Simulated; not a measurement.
# Si2Re, r2SCAN: a self-consistent calculation at fixed positions

Program: an electronic-structure code (development build), plane waves with its own PAW datasets. The cell matches entry 1534882 of the Crystallography Open Database, at 0.977 times its volume per atom.

## Input

Lengths are in Å, energies in eV and positions fractional. Keys for the starting density, mixing and convergence are left out.

```yaml
crystal:
  lattice:
    - [-1.55184309, 1.55978091, 3.80866349]
    - [1.55184309, -1.55978091, 3.80866349]
    - [1.55184309, 1.55978091, -3.80866349]
  atoms:
    - { symbol: Si, position: [0.339, 0.339, 0.0] }
    - { symbol: Si, position: [0.661, 0.661, 0.0] }
    - { symbol: Re, position: [0.0, 0.0, 0.0] }
kpoints:
  mp_grid: { grid: [6, 6, 8], shift: [0.5, 0.5, 0.5] }
magnetization:
  spin_polarized: false
scf:
  occupations: { method: gaussian, width: 0.0327 }
  lower_state_search: "off"
hamiltonian:
  pseudopotentials: { kind: paw }
  xc: r2scan
basis:
  ecutwfc: 500
```

## Result

- Free energy: -12159.1824 eV per cell, -4053.0608 eV per atom (its zero depends on the PAW datasets)
- Energy extrapolated to zero smearing: -12159.1818 eV per cell
- Valence electrons: 23
- k-points at the start of the run: 144
- Spin: not polarised

Electrons near each atom are the smooth valence density's integral over a sphere (radii in Å: Si 1.40, Re 1.40). The spheres may overlap, only waves up to 11 Å⁻¹ are summed, and the values aren't ionic charges.

| Atom | Electrons |
|---|---|
| Si 1 | 4.16 |
| Si 2 | 4.16 |
| Re 3 | 14.25 |

Long-wave Fourier components of the smooth valence density, as its integral over the cell times exp(-iG·r), in electrons:

| h k l | d, Å | Re | Im |
|---|---|---|---|
| 1 1 -1 | 3.809 | 8.64 | 0.00 |
| 0 1 -1 | 2.887 | 6.95 | 0.00 |
| 1 0 0 | 2.887 | 6.94 | 0.00 |
| 0 1 0 | 2.874 | 6.93 | 0.00 |
| 1 0 -1 | 2.874 | 6.93 | 0.00 |
| 0 0 1 | 2.200 | 5.82 | 0.00 |
| 1 -1 0 | 2.200 | 5.84 | 0.00 |
| 1 2 -2 | 1.969 | 4.30 | 0.00 |
| 2 1 -1 | 1.969 | 4.30 | 0.00 |
| 1 2 -1 | 1.965 | 4.29 | 0.00 |
| 2 1 -2 | 1.965 | 4.29 | 0.00 |
| 0 2 -1 | 1.905 | 4.13 | 0.00 |
| 1 1 0 | 1.905 | 4.13 | 0.00 |
| 1 1 -2 | 1.905 | 4.14 | 0.00 |

This state isn't known to be the ground state.
